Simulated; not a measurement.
# V2O8Tm2, r2SCAN: a self-consistent calculation at fixed positions

Program: an electronic-structure code (development build), plane waves with its own PAW datasets. The cell matches entry 1527819 of the Crystallography Open Database, at 1.044 times its volume per atom.

## Input

Lengths are in Å, energies in eV and positions fractional. Keys for the starting density, mixing and convergence are left out.

```yaml
crystal:
  lattice:
    - [-3.55106927, 3.55106927, 3.14523278]
    - [3.55106927, -3.55106927, 3.14523278]
    - [3.55106927, 3.55106927, -3.14523278]
  atoms:
    - { symbol: V, position: [0.5, 0.5, 0.0] }
    - { symbol: V, position: [0.25, 0.75, 0.5] }
    - { symbol: O, position: [0.54, 0.35, 0.19] }
    - { symbol: O, position: [0.1, 0.41, 0.31] }
    - { symbol: O, position: [0.16, 0.35, 0.81] }
    - { symbol: O, position: [0.1, 0.79, 0.69] }
    - { symbol: O, position: [0.21, 0.9, 0.31] }
    - { symbol: O, position: [0.65, 0.46, 0.81] }
    - { symbol: O, position: [0.59, 0.9, 0.69] }
    - { symbol: O, position: [0.65, 0.84, 0.19] }
    - { symbol: Tm, position: [0.0, 0.0, 0.0] }
    - { symbol: Tm, position: [0.75, 0.25, 0.5] }
kpoints:
  mp_grid: { grid: [4, 4, 4], shift: [0.0, 0.0, 0.0] }
magnetization:
  spin_polarized: false
scf:
  occupations: { method: fermi_dirac }
  lower_state_search: standard
hamiltonian:
  pseudopotentials: { kind: paw }
  xc: r2scan
basis:
  ecutwfc: 500
```

## Result

- Free energy: -36240.8908 eV per cell, -3020.0742 eV per atom (its zero depends on the PAW datasets)
- Energy extrapolated to zero smearing: -36240.5178 eV per cell
- Valence electrons: 120
- k-points at the start of the run: 36 (the crystal's symmetry wasn't imposed)
- Spin: not polarised

Electrons near each atom are the smooth valence density's integral over a sphere (radii in Å: V 1.40, O 0.95, Tm 1.40). The spheres may overlap, only waves up to 11 Å⁻¹ are summed, and the values aren't ionic charges.

| Atom | Electrons |
|---|---|
| V 1 | 15.86 |
| V 2 | 15.86 |
| O 3 | 5.82 |
| O 4 | 5.82 |
| O 5 | 5.82 |
| O 6 | 5.82 |
| O 7 | 5.82 |
| O 8 | 5.82 |
| O 9 | 5.82 |
| O 10 | 5.82 |
| Tm 11 | 20.70 |
| Tm 12 | 20.70 |

Long-wave Fourier components of the smooth valence density, as its integral over the cell times exp(-iG·r), in electrons:

| h k l | d, Å | Re | Im |
|---|---|---|---|
| 0 1 0 | 4.709 | 5.42 | -5.42 |
| 0 1 -1 | 4.709 | 5.42 | 5.42 |
| 1 0 0 | 4.709 | 5.42 | 5.42 |
| 1 0 -1 | 4.709 | 5.42 | -5.42 |
| 1 -1 -1 | 3.551 | 57.4 | 0.00 |
| 1 -1 1 | 3.551 | 57.4 | 0.00 |
| 0 1 1 | 2.835 | 1.42 | 1.42 |
| 1 0 1 | 2.835 | 1.42 | -1.42 |
| 1 0 -2 | 2.835 | 1.42 | 1.42 |
| 1 -2 0 | 2.835 | 1.42 | -1.42 |
| 1 -2 1 | 2.835 | 1.42 | 1.42 |
| 2 -1 0 | 2.835 | 1.41 | -1.41 |
| 2 -1 -1 | 2.835 | 1.41 | 1.41 |
| 0 1 -2 | 2.835 | 1.42 | -1.42 |

This state isn't known to be the ground state.
